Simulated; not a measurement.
# Rb2Cl5V2, r2SCAN: a self-consistent calculation at fixed positions

Program: an electronic-structure code (development build), plane waves with its own PAW datasets. The cell is a crystal's, with a point defect. It was generated, and needn't be a real material.

## Input

Lengths are in Å, energies in eV and positions fractional. Keys for the starting density, mixing and convergence are left out.

```yaml
crystal:
  lattice:
    - [6.851506, 0.144981, 0.008386]
    - [-3.300195, 6.106154, -0.084362]
    - [0.007119, -0.078575, 6.261526]
  atoms:
    - { symbol: Rb, position: [0.317141, 0.644205, 0.752822] }
    - { symbol: Rb, position: [0.670512, 0.345766, 0.260442] }
    - { symbol: Cl, position: [0.169662, 0.302652, 0.238893] }
    - { symbol: Cl, position: [0.827093, 0.152673, 0.748026] }
    - { symbol: Cl, position: [0.674644, 0.843428, 0.244751] }
    - { symbol: Cl, position: [0.1618, 0.852922, 0.225049] }
    - { symbol: Cl, position: [0.303674, 0.162924, 0.770678] }
    - { symbol: V, position: [0.990073, 0.989157, 0.989305] }
    - { symbol: V, position: [0.009531, 0.99653, 0.5168] }
kpoints:
  mp_grid: { grid: [3, 3, 3], shift: [0.0, 0.0, 0.5] }
magnetization:
  spin_polarized: false
scf:
  occupations: { method: cold, width: 0.0144 }
  lower_state_search: "off"
hamiltonian:
  pseudopotentials: { kind: paw }
  xc: r2scan
basis:
  ecutwfc: 500
```

## Result

- Free energy: -17818.5417 eV per cell, -1979.8380 eV per atom (its zero depends on the PAW datasets)
- Energy extrapolated to zero smearing: -17818.5415 eV per cell
- Valence electrons: 79
- k-points at the start of the run: 14
- Spin: not polarised

Electrons near each atom are the smooth valence density's integral over a sphere (radii in Å: Rb 1.40, Cl 1.28, V 1.40). The spheres may overlap, only waves up to 11 Å⁻¹ are summed, and the values aren't ionic charges.

| Atom | Electrons |
|---|---|
| Rb 1 | 7.44 |
| Rb 2 | 7.44 |
| Cl 3 | 6.27 |
| Cl 4 | 6.27 |
| Cl 5 | 6.24 |
| Cl 6 | 6.30 |
| Cl 7 | 6.31 |
| V 8 | 12.05 |
| V 9 | 11.89 |

Long-wave Fourier components of the smooth valence density, as its integral over the cell times exp(-iG·r), in electrons:

| h k l | d, Å | Re | Im |
|---|---|---|---|
| 0 0 1 | 6.260 | 1.97 | -3.93 |
| 0 1 0 | 6.173 | 25.9 | -5.12 |
| 1 0 0 | 6.096 | 20.6 | -5.58 |
| 1 -1 0 | 5.885 | 21.9 | 3.63 |
| 0 1 -1 | 4.453 | -1.30 | -2.13 |
| 1 0 -1 | 4.389 | -6.19 | -0.99 |
| 1 0 1 | 4.346 | 7.02 | -0.54 |
| 0 1 1 | 4.340 | 3.21 | 3.69 |
| 1 -1 1 | 4.320 | -6.73 | -1.11 |
| 1 -1 -1 | 4.256 | 7.92 | 1.74 |
| 1 1 0 | 3.594 | 24.1 | 0.62 |
| 1 -2 0 | 3.464 | 23.9 | 0.07 |
| 2 -1 0 | 3.424 | 15.5 | -3.39 |
| 1 1 -1 | 3.145 | 1.44 | -3.95 |

This state isn't known to be the ground state.
